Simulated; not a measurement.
# Se2O4Yb4, PBE: a self-consistent calculation at fixed positions

Program: an electronic-structure code (development build), plane waves with its own PAW datasets. The cell is strained, with displaced atoms. It was generated, and needn't be a real material.

## Input

Lengths are in Å, energies in eV and positions fractional. Keys for the starting density, mixing and convergence are left out.

```yaml
crystal:
  lattice:
    - [5.686102, 3.451468, 0.146624]
    - [-1.795252, 3.278063, -0.126315]
    - [0.243003, -0.119419, 6.446399]
  atoms:
    - { symbol: Se, position: [0.985705, 0.006813, 0.040182] }
    - { symbol: Se, position: [0.498228, 0.470409, 0.988826] }
    - { symbol: O, position: [0.159598, 0.487851, 0.609224] }
    - { symbol: O, position: [0.672741, 0.046516, 0.626767] }
    - { symbol: O, position: [0.325512, 0.999725, 0.392094] }
    - { symbol: O, position: [0.814569, 0.480122, 0.397027] }
    - { symbol: Yb, position: [0.173929, 0.504837, 0.308594] }
    - { symbol: Yb, position: [0.668182, 0.974285, 0.276922] }
    - { symbol: Yb, position: [0.320374, 0.010615, 0.699701] }
    - { symbol: Yb, position: [0.818309, 0.465161, 0.743149] }
kpoints:
  mp_grid: { grid: [3, 5, 3], shift: [0.5, 0.0, 0.5] }
magnetization:
  spin_polarized: false
scf:
  occupations: { method: fermi_dirac }
  lower_state_search: "off"
hamiltonian:
  pseudopotentials: { kind: paw }
  xc: pbe
basis:
  ecutwfc: 420
```

## Result

- Free energy: -68400.9676 eV per cell, -6840.0968 eV per atom (its zero depends on the PAW datasets)
- Energy extrapolated to zero smearing: -68400.5822 eV per cell
- Valence electrons: 152
- k-points at the start of the run: 23
- Spin: not polarised

Electrons near each atom are the smooth valence density's integral over a sphere (radii in Å: Se 1.40, O 0.95, Yb 1.40). The spheres may overlap, only waves up to 11 Å⁻¹ are summed, and the values aren't ionic charges.

| Atom | Electrons |
|---|---|
| Se 1 | 15.25 |
| Se 2 | 15.25 |
| O 3 | 5.80 |
| O 4 | 5.71 |
| O 5 | 5.80 |
| O 6 | 5.66 |
| Yb 7 | 22.45 |
| Yb 8 | 22.22 |
| Yb 9 | 22.38 |
| Yb 10 | 22.34 |

Long-wave Fourier components of the smooth valence density, as its integral over the cell times exp(-iG·r), in electrons:

| h k l | d, Å | Re | Im |
|---|---|---|---|
| 1 0 0 | 6.639 | -0.94 | 1.34 |
| 0 0 1 | 6.430 | -7.73 | -1.30 |
| 1 0 1 | 4.733 | -0.71 | 6.53 |
| 1 0 -1 | 4.513 | 0.55 | 11.9 |
| 0 1 0 | 3.727 | 0.19 | -6.97 |
| 0 1 -1 | 3.327 | -9.91 | 3.74 |
| 2 0 0 | 3.320 | -29.2 | -1.08 |
| 1 1 0 | 3.317 | -14.8 | -0.44 |
| 0 0 2 | 3.215 | -35.0 | 1.44 |
| 1 -1 0 | 3.187 | -18.3 | 0.20 |
| 0 1 1 | 3.131 | 7.85 | -5.61 |
| 2 0 1 | 3.009 | -2.96 | 0.32 |
| 1 1 -1 | 2.995 | -11.7 | -2.41 |
| 1 -1 1 | 2.954 | 80.9 | -7.44 |

This state isn't known to be the ground state.
